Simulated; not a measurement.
# Se8Lu4Cd2, revPBE: a self-consistent calculation at fixed positions

Program: an electronic-structure code (development build), plane waves with its own PAW datasets. The cell is a known structure type with other elements put in, at an estimated volume, with no exact symmetry. It was generated, and needn't be a real material.

## Input

Lengths are in Å, energies in eV and positions fractional. Keys for the starting density, mixing and convergence are left out.

```yaml
crystal:
  lattice:
    - [-0.0703287, 5.69290851, 5.61429342]
    - [5.97184646, -0.23485268, 5.7788174]
    - [5.80942889, 5.69501592, -0.0724361]
  atoms:
    - { symbol: Se, position: [0.379278, 0.351543, 0.375988] }
    - { symbol: Se, position: [0.390289, 0.822948, 0.881262] }
    - { symbol: Se, position: [0.39473, 0.398274, 0.832602] }
    - { symbol: Se, position: [0.841191, 0.331416, 0.897888] }
    - { symbol: Se, position: [0.845902, 0.386974, 0.38537] }
    - { symbol: Se, position: [0.824624, 0.893977, 0.896686] }
    - { symbol: Se, position: [0.405035, 0.813905, 0.394711] }
    - { symbol: Se, position: [0.867194, 0.900816, 0.381403] }
    - { symbol: Lu, position: [0.697064, 0.608378, 0.576917] }
    - { symbol: Lu, position: [0.115897, 0.616517, 0.629795] }
    - { symbol: Lu, position: [0.679571, 0.592833, 0.094334] }
    - { symbol: Lu, position: [0.584836, 0.128456, 0.632318] }
    - { symbol: Cd, position: [0.991534, 0.008035, 0.978137] }
    - { symbol: Cd, position: [0.212766, 0.26805, 0.238306] }
kpoints:
  mp_grid: { grid: [3, 3, 3], shift: [0.5, 0.5, 0.5] }
magnetization:
  spin_polarized: false
scf:
  occupations: { method: fermi_dirac, width: 0.0263 }
  lower_state_search: "off"
hamiltonian:
  pseudopotentials: { kind: paw }
  xc: revpbe
basis:
  ecutwfc: 420
```

## Result

- Free energy: -119289.4836 eV per cell, -8520.6774 eV per atom (its zero depends on the PAW datasets)
- Energy extrapolated to zero smearing: -119289.4836 eV per cell
- Valence electrons: 268
- k-points at the start of the run: 14
- Spin: not polarised

Electrons near each atom are the smooth valence density's integral over a sphere (radii in Å: Se 1.40, Lu 1.40, Cd 1.40). The spheres may overlap, only waves up to 11 Å⁻¹ are summed, and the values aren't ionic charges.

| Atom | Electrons |
|---|---|
| Se 1 | 15.11 |
| Se 2 | 15.04 |
| Se 3 | 15.09 |
| Se 4 | 15.28 |
| Se 5 | 15.34 |
| Se 6 | 15.20 |
| Se 7 | 15.04 |
| Se 8 | 15.12 |
| Lu 9 | 22.92 |
| Lu 10 | 22.69 |
| Lu 11 | 22.80 |
| Lu 12 | 22.75 |
| Cd 13 | 18.97 |
| Cd 14 | 18.70 |

Long-wave Fourier components of the smooth valence density, as its integral over the cell times exp(-iG·r), in electrons:

| h k l | d, Å | Re | Im |
|---|---|---|---|
| 0 1 0 | 6.938 | -24.8 | 8.11 |
| 0 0 1 | 6.690 | -15.1 | 16.8 |
| 1 0 0 | 6.678 | -10.6 | 33.2 |
| 1 1 1 | 6.575 | -8.98 | -12.8 |
| 0 1 1 | 5.922 | 6.16 | 1.94 |
| 1 0 1 | 5.804 | 7.67 | -2.13 |
| 1 1 0 | 5.729 | -2.67 | 0.07 |
| 1 -1 0 | 4.229 | 27.7 | -3.18 |
| 0 1 -1 | 4.163 | 33.6 | -6.95 |
| 1 2 1 | 4.148 | 32.6 | -9.87 |
| 1 0 -1 | 4.088 | 27.2 | 12.2 |
| 1 1 2 | 4.066 | 31.6 | 4.61 |
| 2 1 1 | 3.997 | 28.6 | 11.3 |
| 0 2 1 | 3.622 | 43.2 | 39.1 |

This state isn't known to be the ground state.
